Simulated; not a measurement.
# CuNiLa2Se2O2, PBEsol: a self-consistent calculation at fixed positions

Program: an electronic-structure code (development build), plane waves with its own PAW datasets. The cell is a crystal's, with a point defect. It was generated, and needn't be a real material.

## Input

Lengths are in Å, energies in eV and positions fractional. Keys for the starting density, mixing and convergence are left out.

```yaml
crystal:
  lattice:
    - [4.061284, 0.010556, -0.022306]
    - [0.010556, 4.135691, 0.02571]
    - [-0.04825, 0.055613, 9.021457]
  atoms:
    - { symbol: Cu, position: [0.244761, 0.749761, 0.496475] }
    - { symbol: Ni, position: [0.757215, 0.24413, 0.501695] }
    - { symbol: La, position: [0.233077, 0.252161, 0.14444] }
    - { symbol: La, position: [0.760968, 0.756975, 0.854496] }
    - { symbol: Se, position: [0.252313, 0.254311, 0.666211] }
    - { symbol: Se, position: [0.736975, 0.722378, 0.32617] }
    - { symbol: O, position: [0.256386, 0.740473, 0.999212] }
    - { symbol: O, position: [0.75364, 0.248734, 0.990695] }
kpoints:
  mp_grid: { grid: [5, 4, 2], shift: [0.0, 0.5, 0.0] }
magnetization:
  spin_polarized: false
scf:
  occupations: { method: cold, width: 0.0147 }
  lower_state_search: "off"
hamiltonian:
  pseudopotentials: { kind: paw }
  xc: pbesol
basis:
  ecutwfc: 420
```

## Result

- Free energy: -36696.5355 eV per cell, -4587.0669 eV per atom (its zero depends on the PAW datasets)
- Energy extrapolated to zero smearing: -36696.5354 eV per cell
- Valence electrons: 103
- k-points at the start of the run: 20
- Spin: not polarised

Electrons near each atom are the smooth valence density's integral over a sphere (radii in Å: Cu 1.40, Ni 1.38, La 1.40, Se 1.40, O 0.95). The spheres may overlap, only waves up to 11 Å⁻¹ are summed, and the values aren't ionic charges.

| Atom | Electrons |
|---|---|
| Cu 1 | 18.44 |
| Ni 2 | 17.41 |
| La 3 | 8.18 |
| La 4 | 8.21 |
| Se 5 | 15.11 |
| Se 6 | 15.10 |
| O 7 | 5.64 |
| O 8 | 5.64 |

Long-wave Fourier components of the smooth valence density, as its integral over the cell times exp(-iG·r), in electrons:

| h k l | d, Å | Re | Im |
|---|---|---|---|
| 0 0 1 | 9.021 | -26.9 | -0.16 |
| 0 0 2 | 4.510 | 25.7 | 0.40 |
| 0 1 0 | 4.135 | -2.12 | 0.79 |
| 1 0 0 | 4.061 | 0.97 | -0.97 |
| 0 1 1 | 3.777 | 14.0 | 1.49 |
| 0 1 -1 | 3.742 | -13.1 | -2.26 |
| 1 0 -1 | 3.718 | -12.3 | 0.88 |
| 1 0 1 | 3.688 | 12.0 | 2.04 |
| 0 1 2 | 3.067 | -25.5 | -0.96 |
| 1 0 -2 | 3.034 | 27.3 | -1.17 |
| 0 1 -2 | 3.029 | 28.1 | 1.18 |
| 0 0 3 | 3.007 | -4.89 | 1.85 |
| 1 0 2 | 3.002 | -24.1 | -2.60 |
| 1 1 0 | 2.905 | 8.10 | -1.78 |

This state isn't known to be the ground state.
